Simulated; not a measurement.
# NaBr6YCs2, a composed functional: a self-consistent calculation at fixed positions

Program: an electronic-structure code (development build), plane waves with its own PAW datasets. The cell is strained, with displaced atoms. It was generated, and needn't be a real material.

## Input

Lengths are in Å, energies in eV and positions fractional. Keys for the starting density, mixing and convergence are left out.

```yaml
crystal:
  lattice:
    - [0.013732, 5.570273, 5.632594]
    - [5.698921, 0.006249, 5.640077]
    - [5.679392, 5.558226, 0.025778]
  atoms:
    - { symbol: Na, position: [0.504549, 0.472148, 0.506132] }
    - { symbol: Br, position: [0.77674, 0.267459, 0.190922] }
    - { symbol: Br, position: [0.24305, 0.770082, 0.25372] }
    - { symbol: Br, position: [0.230977, 0.742691, 0.76195] }
    - { symbol: Br, position: [0.775283, 0.2082, 0.723801] }
    - { symbol: Br, position: [0.270258, 0.217583, 0.758919] }
    - { symbol: Br, position: [0.753127, 0.808209, 0.260497] }
    - { symbol: "Y", position: [0.026536, 0.998362, 0.95852] }
    - { symbol: Cs, position: [0.24847, 0.261372, 0.265653] }
    - { symbol: Cs, position: [0.787678, 0.751942, 0.726954] }
kpoints:
  mp_grid: { grid: [3, 3, 3], shift: [0.5, 0.0, 0.5] }
magnetization:
  spin_polarized: false
scf:
  occupations: { method: cold, width: 0.0391 }
  lower_state_search: "off"
hamiltonian:
  pseudopotentials: { kind: paw }
  xc: { exchange: r2scan, correlation: pbesol }
basis:
  ecutwfc: 500
```

## Result

- Free energy: -33564.7852 eV per cell, -3356.4785 eV per atom (its zero depends on the PAW datasets)
- Energy extrapolated to zero smearing: -33564.7852 eV per cell
- Valence electrons: 80
- k-points at the start of the run: 14
- Spin: not polarised

Electrons near each atom are the smooth valence density's integral over a sphere (radii in Å: Na 1.40, Br 1.40, Y 1.40, Cs 1.40). The spheres may overlap, only waves up to 11 Å⁻¹ are summed, and the values aren't ionic charges.

| Atom | Electrons |
|---|---|
| Na 1 | 8.25 |
| Br 2 | 6.17 |
| Br 3 | 6.16 |
| Br 4 | 6.22 |
| Br 5 | 6.20 |
| Br 6 | 6.22 |
| Br 7 | 6.19 |
| Y 8 | 8.87 |
| Cs 9 | 6.68 |
| Cs 10 | 6.69 |

Long-wave Fourier components of the smooth valence density, as its integral over the cell times exp(-iG·r), in electrons:

| h k l | d, Å | Re | Im |
|---|---|---|---|
| 1 1 1 | 6.509 | 1.63 | -0.87 |
| 0 1 0 | 6.499 | 5.14 | -1.36 |
| 1 0 0 | 6.488 | 4.54 | -1.39 |
| 0 0 1 | 6.469 | 0.22 | 2.70 |
| 0 1 1 | 5.682 | 13.7 | 2.23 |
| 1 1 0 | 5.623 | 15.0 | 2.97 |
| 1 0 1 | 5.561 | 14.5 | 1.13 |
| 1 2 1 | 4.009 | 14.9 | 4.14 |
| 1 0 -1 | 3.985 | 14.1 | -3.52 |
| 1 -1 0 | 3.977 | 14.1 | -2.30 |
| 1 1 2 | 3.972 | 14.2 | -3.63 |
| 2 1 1 | 3.961 | 14.5 | 0.74 |
| 0 1 -1 | 3.948 | 13.9 | -1.99 |
| 1 2 2 | 3.422 | -3.47 | -1.50 |

This state isn't known to be the ground state.
